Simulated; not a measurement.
# Al2LiPd, a composed functional +U: a self-consistent calculation at fixed positions

Program: an electronic-structure code (development build), plane waves with its own PAW datasets. The cell is strained, with displaced atoms. It was generated, and needn't be a real material.

## Input

Lengths are in Å, energies in eV and positions fractional. Keys for the starting density, mixing and convergence are left out.

```yaml
crystal:
  lattice:
    - [-0.062459, 3.046255, 2.99714]
    - [2.820834, -0.049902, 2.984583]
    - [2.852216, 3.065081, -0.081285]
  atoms:
    - { symbol: Al, position: [0.286113, 0.238081, 0.246005] }
    - { symbol: Al, position: [0.760482, 0.78797, 0.728419] }
    - { symbol: Li, position: [0.981999, 0.001727, 0.996586] }
    - { symbol: Pd, position: [0.499119, 0.489074, 0.535281] }
kpoints:
  mp_grid: { grid: [5, 5, 5], shift: [0.5, 0.5, 0.0] }
magnetization:
  spin_polarized: false
scf:
  occupations: { method: fermi_dirac }
  lower_state_search: "off"
hamiltonian:
  pseudopotentials: { kind: paw }
  xc: { exchange: pbe, correlation: vwn5 }
  hubbard:
    projectors: all-electron-ortho-atomic
    sites: [{ species: Pd, l: d, u_eff: 2.74 }]
basis:
  ecutwfc: 420
```

## Result

- Free energy: -8334.8253 eV per cell, -2083.7063 eV per atom (its zero depends on the PAW datasets)
- Energy extrapolated to zero smearing: -8334.8066 eV per cell
- Valence electrons: 27
- k-points at the start of the run: 63
- Spin: not polarised

Electrons near each atom are the smooth valence density's integral over a sphere (radii in Å: Al 1.40, Li 1.40, Pd 1.40). The spheres may overlap, only waves up to 11 Å⁻¹ are summed, and the values aren't ionic charges.

| Atom | Electrons |
|---|---|
| Al 1 | 2.32 |
| Al 2 | 2.36 |
| Li 3 | 3.24 |
| Pd 4 | 17.75 |

Eigenvalues of the Hubbard occupation matrices (for one spin):

- Pd 4 4d: 0.92 0.93 0.94 0.96 0.97

Long-wave Fourier components of the smooth valence density, as its integral over the cell times exp(-iG·r), in electrons:

| h k l | d, Å | Re | Im |
|---|---|---|---|
| 0 0 1 | 3.501 | -10.8 | 2.94 |
| 1 0 0 | 3.476 | -11.1 | 0.19 |
| 0 1 0 | 3.450 | -10.6 | -0.95 |
| 1 1 1 | 3.377 | -10.7 | 2.16 |
| 1 0 1 | 3.080 | 12.4 | -2.22 |
| 1 1 0 | 3.030 | 12.6 | 1.37 |
| 0 1 1 | 2.867 | 12.1 | -1.70 |
| 0 1 -1 | 2.185 | 9.42 | 2.34 |
| 2 1 1 | 2.136 | 9.33 | -0.75 |
| 1 0 -1 | 2.116 | 9.10 | 1.96 |
| 1 -1 0 | 2.110 | 9.24 | -0.30 |
| 1 1 2 | 2.087 | 8.58 | -2.58 |
| 1 2 1 | 2.050 | 8.83 | -0.37 |
| 1 -1 1 | 1.853 | -4.72 | 2.04 |

This state isn't known to be the ground state.
